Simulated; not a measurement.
# SbCrCa3, PBE: a self-consistent calculation at fixed positions

Program: an electronic-structure code (development build), plane waves with its own PAW datasets. The cell is a known structure type with other elements put in, at an estimated volume. It was generated, and needn't be a real material.

## Input

Lengths are in Å, energies in eV and positions fractional. Keys for the starting density, mixing and convergence are left out.

```yaml
crystal:
  lattice:
    - [4.957486, 0.0, 0.0]
    - [0.0, 4.957486, 0.0]
    - [0.0, 0.0, 4.957486]
  atoms:
    - { symbol: Sb, position: [0.5, 0.5, 0.5] }
    - { symbol: Cr, position: [0.0, 0.0, 0.0] }
    - { symbol: Ca, position: [0.0, 0.5, 0.5] }
    - { symbol: Ca, position: [0.5, 0.0, 0.5] }
    - { symbol: Ca, position: [0.5, 0.5, 0.0] }
kpoints:
  mp_grid: { grid: [4, 4, 4], shift: [0.5, 0.5, 0.5] }
magnetization:
  spin_polarized: false
scf:
  occupations: { method: fermi_dirac }
  lower_state_search: "off"
hamiltonian:
  pseudopotentials: { kind: paw }
  xc: pbe
basis:
  ecutwfc: 420
```

## Result

- Free energy: -15303.7456 eV per cell, -3060.7491 eV per atom (its zero depends on the PAW datasets)
- Energy extrapolated to zero smearing: -15303.5214 eV per cell
- Valence electrons: 59
- k-points at the start of the run: 4
- Spin: not polarised

Electrons near each atom are the smooth valence density's integral over a sphere (radii in Å: Sb 1.40, Cr 1.40, Ca 1.40). The spheres may overlap, only waves up to 11 Å⁻¹ are summed, and the values aren't ionic charges.

| Atom | Electrons |
|---|---|
| Sb 1 | 14.05 |
| Cr 2 | 12.80 |
| Ca 3 | 8.90 |
| Ca 4 | 8.90 |
| Ca 5 | 8.90 |

Long-wave Fourier components of the smooth valence density, as its integral over the cell times exp(-iG·r), in electrons:

| h k l | d, Å | Re | Im |
|---|---|---|---|
| 0 0 1 | 4.957 | -8.11 | 0.00 |
| 0 1 0 | 4.957 | -8.11 | 0.00 |
| 1 0 0 | 4.957 | -8.11 | 0.00 |
| 0 1 1 | 3.506 | 14.1 | 0.00 |
| 0 1 -1 | 3.506 | 14.1 | 0.00 |
| 1 0 1 | 3.506 | 14.1 | 0.00 |
| 1 0 -1 | 3.506 | 14.1 | 0.00 |
| 1 1 0 | 3.506 | 14.1 | 0.00 |
| 1 -1 0 | 3.506 | 14.1 | 0.00 |
| 1 1 1 | 2.862 | 16.6 | 0.00 |
| 1 1 -1 | 2.862 | 16.6 | 0.00 |
| 1 -1 1 | 2.862 | 16.6 | 0.00 |
| 1 -1 -1 | 2.862 | 16.6 | 0.00 |
| 0 0 2 | 2.479 | 29.8 | 0.00 |

This state isn't known to be the ground state.
